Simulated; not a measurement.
# Ni3Al3Ag3, r2SCAN: a self-consistent calculation at fixed positions

Program: an electronic-structure code (development build), plane waves with its own PAW datasets. The cell is a known structure type with other elements put in, at an estimated volume. It was generated, and needn't be a real material.

## Input

Lengths are in Å, energies in eV and positions fractional. Keys for the starting density, mixing and convergence are left out.

```yaml
crystal:
  lattice:
    - [6.597385, 0.0, 0.0]
    - [-3.298693, 5.713507, 0.0]
    - [0.0, 0.0, 3.800998]
  atoms:
    - { symbol: Ni, position: [0.0, 0.0, 0.5] }
    - { symbol: Al, position: [0.2458, 0.0, 0.0] }
    - { symbol: Al, position: [0.7542, 0.7542, 0.0] }
    - { symbol: Al, position: [0.0, 0.2458, 0.0] }
    - { symbol: Ni, position: [0.3333, 0.6667, 0.0] }
    - { symbol: Ni, position: [0.6667, 0.3333, 0.0] }
    - { symbol: Ag, position: [0.5489, 0.0, 0.5] }
    - { symbol: Ag, position: [0.4511, 0.4511, 0.5] }
    - { symbol: Ag, position: [0.0, 0.5489, 0.5] }
kpoints:
  mp_grid: { grid: [3, 3, 5], shift: [0.0, 0.0, 0.5] }
magnetization:
  spin_polarized: false
scf:
  occupations: { method: fermi_dirac }
  lower_state_search: "off"
hamiltonian:
  pseudopotentials: { kind: paw }
  xc: r2scan
basis:
  ecutwfc: 500
```

## Result

- Free energy: -41968.7834 eV per cell, -4663.1982 eV per atom (its zero depends on the PAW datasets)
- Energy extrapolated to zero smearing: -41968.7177 eV per cell
- Valence electrons: 120
- k-points at the start of the run: 12
- Spin: not polarised

Electrons near each atom are the smooth valence density's integral over a sphere (radii in Å: Ni 1.38, Al 1.40, Ag 1.40). The spheres may overlap, only waves up to 11 Å⁻¹ are summed, and the values aren't ionic charges.

| Atom | Electrons |
|---|---|
| Ni 1 | 17.81 |
| Al 2 | 2.13 |
| Al 3 | 2.13 |
| Al 4 | 2.13 |
| Ni 5 | 17.64 |
| Ni 6 | 17.64 |
| Ag 7 | 18.07 |
| Ag 8 | 18.07 |
| Ag 9 | 18.07 |

Long-wave Fourier components of the smooth valence density, as its integral over the cell times exp(-iG·r), in electrons:

| h k l | d, Å | Re | Im |
|---|---|---|---|
| 1 0 0 | 5.713 | -13.2 | 0.00 |
| 0 1 0 | 5.713 | -13.2 | 0.00 |
| 1 -1 0 | 5.713 | -13.2 | 0.00 |
| 0 0 1 | 3.801 | -25.6 | 0.00 |
| 1 1 0 | 3.299 | 27.5 | 14.5 |
| 2 -1 0 | 3.299 | 27.5 | -14.5 |
| 1 -2 0 | 3.299 | 27.5 | 14.5 |
| 0 1 1 | 3.165 | -15.5 | 0.00 |
| 0 1 -1 | 3.165 | -15.5 | 0.00 |
| 1 0 1 | 3.165 | -15.5 | 0.00 |
| 1 0 -1 | 3.165 | -15.5 | 0.00 |
| 1 -1 1 | 3.165 | -15.5 | 0.00 |
| 1 -1 -1 | 3.165 | -15.5 | 0.00 |
| 2 0 0 | 2.857 | 31.8 | 0.00 |

This state isn't known to be the ground state.
